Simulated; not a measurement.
# TaI2Pb, a composed functional: a self-consistent calculation at fixed positions

Program: an electronic-structure code (development build), plane waves with its own PAW datasets. The cell is a known structure type with other elements put in, at an estimated volume. It was generated, and needn't be a real material.

## Input

Lengths are in Å, energies in eV and positions fractional. Keys for the starting density, mixing and convergence are left out.

```yaml
crystal:
  lattice:
    - [3.824048, 0.0, 0.0]
    - [-1.912024, 3.311726, 0.0]
    - [0.0, 0.0, 10.393851]
  atoms:
    - { symbol: Ta, position: [0.3333, 0.6667, 0.5] }
    - { symbol: I, position: [0.0, 0.0, 0.31] }
    - { symbol: I, position: [0.0, 0.0, 0.69] }
    - { symbol: Pb, position: [0.0, 0.0, 0.0] }
kpoints:
  mp_grid: { grid: [5, 5, 2], shift: [0.0, 0.0, 0.0] }
magnetization:
  spin_polarized: false
scf:
  occupations: { method: fermi_dirac }
  lower_state_search: "off"
hamiltonian:
  pseudopotentials: { kind: paw }
  xc: { exchange: rpw86, correlation: none }
basis:
  ecutwfc: 420
```

## Result

- Free energy: -36711.0576 eV per cell, -9177.7644 eV per atom (its zero depends on the PAW datasets)
- Energy extrapolated to zero smearing: -36710.9767 eV per cell
- Valence electrons: 61
- k-points at the start of the run: 18
- Spin: not polarised

Electrons near each atom are the smooth valence density's integral over a sphere (radii in Å: Ta 1.40, I 1.40, Pb 1.40). The spheres may overlap, only waves up to 11 Å⁻¹ are summed, and the values aren't ionic charges.

| Atom | Electrons |
|---|---|
| Ta 1 | 10.93 |
| I 2 | 15.14 |
| I 3 | 15.14 |
| Pb 4 | 11.91 |

Long-wave Fourier components of the smooth valence density, as its integral over the cell times exp(-iG·r), in electrons:

| h k l | d, Å | Re | Im |
|---|---|---|---|
| 0 0 1 | 10.394 | -10.8 | 0.00 |
| 0 0 2 | 5.197 | 0.83 | 0.00 |
| 0 0 3 | 3.465 | 21.4 | 0.00 |
| 0 1 0 | 3.312 | 26.3 | 6.23 |
| 1 0 0 | 3.312 | 26.3 | -6.23 |
| 1 -1 0 | 3.312 | 26.3 | 6.23 |
| 0 1 1 | 3.155 | 3.47 | -5.91 |
| 0 1 -1 | 3.155 | 3.47 | -5.91 |
| 1 0 1 | 3.155 | 3.47 | 5.91 |
| 1 0 -1 | 3.155 | 3.47 | 5.91 |
| 1 -1 1 | 3.155 | 3.48 | -5.91 |
| 1 -1 -1 | 3.155 | 3.48 | -5.91 |
| 0 1 2 | 2.793 | -9.94 | 5.09 |
| 0 1 -2 | 2.793 | -9.94 | 5.09 |

This state isn't known to be the ground state.
